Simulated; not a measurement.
# V2F4, PBE +U: a self-consistent calculation at fixed positions

Program: an electronic-structure code (development build), plane waves with its own PAW datasets. The cell is a known structure type with other elements put in, at an estimated volume. It was generated, and needn't be a real material.

## Input

Lengths are in Å, energies in eV and positions fractional. Keys for the starting density, mixing and convergence are left out.

```yaml
crystal:
  lattice:
    - [4.88116128, 0.0, 0.0]
    - [0.0, 4.88116128, 0.0]
    - [0.0, 0.0, 3.20863955]
  atoms:
    - { symbol: V, position: [0.0, 0.0, 0.0], spin: 3.0 }
    - { symbol: V, position: [0.5, 0.5, 0.5], spin: -3.0 }
    - { symbol: F, position: [0.304, 0.304, 0.0] }
    - { symbol: F, position: [0.696, 0.696, 0.0] }
    - { symbol: F, position: [0.804, 0.196, 0.5] }
    - { symbol: F, position: [0.196, 0.804, 0.5] }
kpoints:
  mp_grid: { grid: [4, 4, 6], shift: [0.5, 0.5, 0.5] }
magnetization:
  spin_polarized: true
scf:
  occupations: { method: fermi_dirac, width: 0.0164 }
hamiltonian:
  pseudopotentials: { kind: paw }
  xc: pbe
  hubbard:
    projectors: all-electron-ortho-atomic
    sites: [{ species: V, l: d, u_eff: 1.51 }]
basis:
  ecutwfc: 420
```

## Result

- Free energy: -9061.0734 eV per cell, -1510.1789 eV per atom (its zero depends on the PAW datasets)
- Energy extrapolated to zero smearing: -9061.0734 eV per cell
- Valence electrons: 54
- k-points at the start of the run: 18
- Spin: collinear
- Total spin moment of the cell: about 0.0 μB

Electrons near each atom are the smooth valence density's integral over a sphere (radii in Å: V 1.40, F 0.96). The spheres may overlap, only waves up to 11 Å⁻¹ are summed, and the values aren't ionic charges. The spin moments are the program's own, from other spheres that don't overlap.

| Atom | Electrons | Spin moment, μB |
|---|---|---|
| V 1 | 12.18 | 2.26 |
| V 2 | 12.18 | -2.26 |
| F 3 | 6.75 | -0.01 |
| F 4 | 6.75 | -0.01 |
| F 5 | 6.75 | 0.01 |
| F 6 | 6.75 | 0.01 |

Long-wave Fourier components of the smooth valence density, as its integral over the cell times exp(-iG·r), in electrons:

| h k l | d, Å | Re | Im |
|---|---|---|---|
| 1 1 0 | 3.451 | 20.7 | 0.00 |
| 1 -1 0 | 3.451 | 20.7 | 0.00 |
| 0 1 1 | 2.681 | 8.65 | 0.00 |
| 0 1 -1 | 2.681 | 8.65 | 0.00 |
| 1 0 1 | 2.681 | 8.65 | 0.00 |
| 1 0 -1 | 2.681 | 8.65 | 0.00 |
| 0 2 0 | 2.441 | -0.56 | 0.00 |
| 2 0 0 | 2.441 | -0.56 | 0.00 |
| 1 1 1 | 2.350 | -16.6 | 0.00 |
| 1 1 -1 | 2.350 | -16.6 | 0.00 |
| 1 -1 1 | 2.350 | 16.6 | 0.00 |
| 1 -1 -1 | 2.350 | 16.6 | 0.00 |
| 1 2 0 | 2.183 | 10.3 | 0.00 |
| 1 -2 0 | 2.183 | -10.3 | 0.00 |

This state isn't known to be the ground state.
